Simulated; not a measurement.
# Cs2ScF6Na, a composed functional: a self-consistent calculation at fixed positions

Program: an electronic-structure code (development build), plane waves with its own PAW datasets. The cell is a known structure type with other elements put in, then strained and with its atoms displaced. It was generated, and needn't be a real material.

## Input

Lengths are in Å, energies in eV and positions fractional. Keys for the starting density, mixing and convergence are left out.

```yaml
crystal:
  lattice:
    - [-0.008259, 4.465749, 4.472462]
    - [4.315068, -0.01991, 4.484113]
    - [4.341117, 4.503448, -0.045958]
  atoms:
    - { symbol: Cs, position: [0.235109, 0.248019, 0.27252] }
    - { symbol: Cs, position: [0.756468, 0.746381, 0.745357] }
    - { symbol: Sc, position: [0.976024, 0.010057, 0.00765] }
    - { symbol: F, position: [0.779509, 0.220229, 0.226221] }
    - { symbol: F, position: [0.251564, 0.750061, 0.235807] }
    - { symbol: F, position: [0.244267, 0.76423, 0.757719] }
    - { symbol: F, position: [0.75564, 0.226616, 0.772354] }
    - { symbol: F, position: [0.240665, 0.242326, 0.771009] }
    - { symbol: F, position: [0.762246, 0.773615, 0.234531] }
    - { symbol: Na, position: [0.49175, 0.503351, 0.503912] }
kpoints:
  mp_grid: { grid: [4, 4, 4], shift: [0.0, 0.0, 0.0] }
magnetization:
  spin_polarized: false
scf:
  occupations: { method: tetrahedron }
  lower_state_search: "off"
hamiltonian:
  pseudopotentials: { kind: paw }
  xc: { exchange: { pbe: 0.86, slater: 0.14 }, correlation: lyp }
basis:
  ecutwfc: 420
```

## Result

- Free energy: -19731.1255 eV per cell, -1973.1126 eV per atom (its zero depends on the PAW datasets)
- Valence electrons: 80
- k-points at the start of the run: 36
- Spin: not polarised

Electrons near each atom are the smooth valence density's integral over a sphere (radii in Å: Cs 1.40, Sc 1.40, F 0.96, Na 1.40). The spheres may overlap, only waves up to 11 Å⁻¹ are summed, and the values aren't ionic charges.

| Atom | Electrons |
|---|---|
| Cs 1 | 6.70 |
| Cs 2 | 6.70 |
| Sc 3 | 10.02 |
| F 4 | 6.74 |
| F 5 | 6.68 |
| F 6 | 6.69 |
| F 7 | 6.70 |
| F 8 | 6.68 |
| F 9 | 6.70 |
| Na 10 | 8.38 |

Long-wave Fourier components of the smooth valence density, as its integral over the cell times exp(-iG·r), in electrons:

| h k l | d, Å | Re | Im |
|---|---|---|---|
| 0 0 1 | 5.169 | 3.98 | -0.09 |
| 0 1 0 | 5.128 | 4.66 | -0.20 |
| 1 0 0 | 5.112 | 3.87 | 0.61 |
| 1 1 1 | 5.100 | 3.96 | 0.27 |
| 1 1 0 | 4.501 | 17.9 | 1.54 |
| 1 0 1 | 4.494 | 17.8 | 1.31 |
| 0 1 1 | 4.332 | 18.2 | -2.31 |
| 0 1 -1 | 3.201 | 9.17 | -0.34 |
| 2 1 1 | 3.160 | 8.52 | 2.11 |
| 1 0 -1 | 3.133 | 8.65 | 3.67 |
| 1 1 2 | 3.125 | 8.74 | -2.50 |
| 1 -1 0 | 3.113 | 8.68 | 4.82 |
| 1 2 1 | 3.109 | 8.91 | 1.51 |
| 1 1 -1 | 2.720 | -0.31 | 0.70 |

This state isn't known to be the ground state.
